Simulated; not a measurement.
# Eu2In4As4, r2SCAN +U: a self-consistent calculation at fixed positions

Program: an electronic-structure code (development build), plane waves with its own PAW datasets. The cell is strained, with displaced atoms. It was generated, and needn't be a real material.

## Input

Lengths are in Å, energies in eV and positions fractional. Keys for the starting density, mixing and convergence are left out.

```yaml
crystal:
  lattice:
    - [4.293946, 0.063817, 0.024875]
    - [-2.091706, 3.652168, -0.01731]
    - [0.105781, -0.023925, 17.815446]
  atoms:
    - { symbol: Eu, position: [0.014858, 0.007744, 0.500655] }
    - { symbol: Eu, position: [0.988694, 0.020191, 0.000223] }
    - { symbol: In, position: [0.635561, 0.304405, 0.329746] }
    - { symbol: In, position: [0.360082, 0.69462, 0.817057] }
    - { symbol: In, position: [0.693753, 0.404729, 0.165584] }
    - { symbol: In, position: [0.301923, 0.61009, 0.693382] }
    - { symbol: As, position: [0.284279, 0.68639, 0.390572] }
    - { symbol: As, position: [0.690599, 0.359008, 0.883309] }
    - { symbol: As, position: [0.310199, 0.642449, 0.105694] }
    - { symbol: As, position: [0.658089, 0.316363, 0.614459] }
kpoints:
  mp_grid: { grid: [5, 5, 1], shift: [0.0, 0.5, 0.5] }
magnetization:
  spin_polarized: false
scf:
  occupations: { method: gaussian, width: 0.1978 }
hamiltonian:
  pseudopotentials: { kind: paw }
  xc: r2scan
  hubbard:
    projectors: all-electron-ortho-atomic
    sites: [{ species: Eu, l: f, u_eff: 4.37 }]
basis:
  ecutwfc: 500
```

## Result

- Free energy: -59453.9482 eV per cell, -5945.3948 eV per atom (its zero depends on the PAW datasets)
- Energy extrapolated to zero smearing: -59453.8327 eV per cell
- Valence electrons: 146
- k-points at the start of the run: 13
- Spin: not polarised

Electrons near each atom are the smooth valence density's integral over a sphere (radii in Å: Eu 1.40, In 1.40, As 1.40). The spheres may overlap, only waves up to 11 Å⁻¹ are summed, and the values aren't ionic charges.

| Atom | Electrons |
|---|---|
| Eu 1 | 14.65 |
| Eu 2 | 14.66 |
| In 3 | 11.45 |
| In 4 | 11.73 |
| In 5 | 11.49 |
| In 6 | 11.66 |
| As 7 | 14.22 |
| As 8 | 14.13 |
| As 9 | 14.25 |
| As 10 | 14.07 |

Eigenvalues of the Hubbard occupation matrices (for one spin):

- Eu 1 4f: 0.00 0.00 0.01 0.29 1.00 1.00 1.00
- Eu 2 4f: 0.00 0.00 0.01 0.29 1.00 1.00 1.00

Long-wave Fourier components of the smooth valence density, as the integral over the cell of the density times exp(-iG·r), in electrons:

| h k l | d, Å | Re | Im |
|---|---|---|---|
| 0 0 1 | 17.814 | 1.18 | 2.58 |
| 0 0 2 | 8.907 | 11.2 | 0.75 |
| 0 0 3 | 5.938 | -0.48 | -10.0 |
| 0 0 4 | 4.454 | -30.0 | -2.61 |
| 1 0 0 | 3.758 | -12.1 | -2.09 |
| 1 0 1 | 3.683 | 0.07 | 1.17 |
| 0 1 0 | 3.683 | -21.2 | -1.18 |
| 1 0 -1 | 3.670 | 0.18 | 6.70 |
| 1 -1 0 | 3.661 | -18.7 | -1.73 |
| 0 1 -1 | 3.609 | -5.87 | 2.94 |
| 0 1 1 | 3.604 | -4.67 | 1.29 |
| 1 -1 1 | 3.595 | -2.07 | 5.01 |
| 1 -1 -1 | 3.578 | 8.67 | 4.65 |
| 0 0 5 | 3.563 | -1.97 | 3.16 |

This state isn't known to be the ground state. Spin polarisation was switched off, and a magnetic state may lie much lower.
